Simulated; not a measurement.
# Ge2Be2P3, r2SCAN: a self-consistent calculation at fixed positions

Program: an electronic-structure code (development build), plane waves with its own PAW datasets. The cell is a crystal's, with a point defect. It was generated, and needn't be a real material.

## Input

Lengths are in Å, energies in eV and positions fractional. Keys for the starting density, mixing and convergence are left out.

```yaml
crystal:
  lattice:
    - [-0.071363, 5.169548, 0.064062]
    - [5.487395, -0.071363, -0.055784]
    - [2.760344, 2.489, -4.978236]
  atoms:
    - { symbol: Ge, position: [0.500612, 0.513535, 0.968223] }
    - { symbol: Ge, position: [0.255659, 0.750476, 0.489938] }
    - { symbol: Be, position: [0.045311, 0.04843, 0.957322] }
    - { symbol: Be, position: [0.721222, 0.225556, 0.517886] }
    - { symbol: P, position: [0.382172, 0.430551, 0.731007] }
    - { symbol: P, position: [0.619721, 0.138687, 0.261681] }
    - { symbol: P, position: [0.174627, 0.609604, 0.227745] }
kpoints:
  mp_grid: { grid: [4, 4, 4], shift: [0.0, 0.0, 0.5] }
magnetization:
  spin_polarized: false
scf:
  occupations: { method: fermi_dirac }
  lower_state_search: "off"
hamiltonian:
  pseudopotentials: { kind: paw }
  xc: r2scan
basis:
  ecutwfc: 500
```

## Result

- Free energy: -11066.3249 eV per cell, -1580.9036 eV per atom (its zero depends on the PAW datasets)
- Energy extrapolated to zero smearing: -11066.2895 eV per cell
- Valence electrons: 47
- k-points at the start of the run: 32
- Spin: not polarised

Electrons near each atom are the smooth valence density's integral over a sphere (radii in Å: Ge 1.40, Be 1.31, P 1.39). The spheres may overlap, only waves up to 11 Å⁻¹ are summed, and the values aren't ionic charges.

| Atom | Electrons |
|---|---|
| Ge 1 | 13.57 |
| Ge 2 | 13.44 |
| Be 3 | 1.47 |
| Be 4 | 1.63 |
| P 5 | 5.30 |
| P 6 | 4.69 |
| P 7 | 4.78 |

Long-wave Fourier components of the smooth valence density, as its integral over the cell times exp(-iG·r), in electrons:

| h k l | d, Å | Re | Im |
|---|---|---|---|
| 0 0 1 | 4.981 | -0.47 | -1.42 |
| 0 1 1 | 4.846 | -9.16 | -14.1 |
| 0 1 0 | 4.764 | -14.0 | 9.48 |
| 1 0 0 | 4.632 | -14.5 | -13.7 |
| 1 0 1 | 4.542 | -8.37 | 6.45 |
| 1 -1 0 | 3.812 | -2.58 | 2.68 |
| 1 1 1 | 3.712 | 2.47 | 0.54 |
| 1 -1 -1 | 3.074 | 20.0 | -7.41 |
| 1 1 0 | 2.982 | 21.0 | 3.81 |
| 1 -1 1 | 2.982 | 19.5 | 8.37 |
| 1 1 2 | 2.971 | 19.2 | -1.64 |
| 0 1 2 | 2.866 | -7.64 | 7.76 |
| 1 0 -1 | 2.824 | -8.30 | 11.1 |
| 0 1 -1 | 2.815 | -9.78 | -4.83 |

This state isn't known to be the ground state.
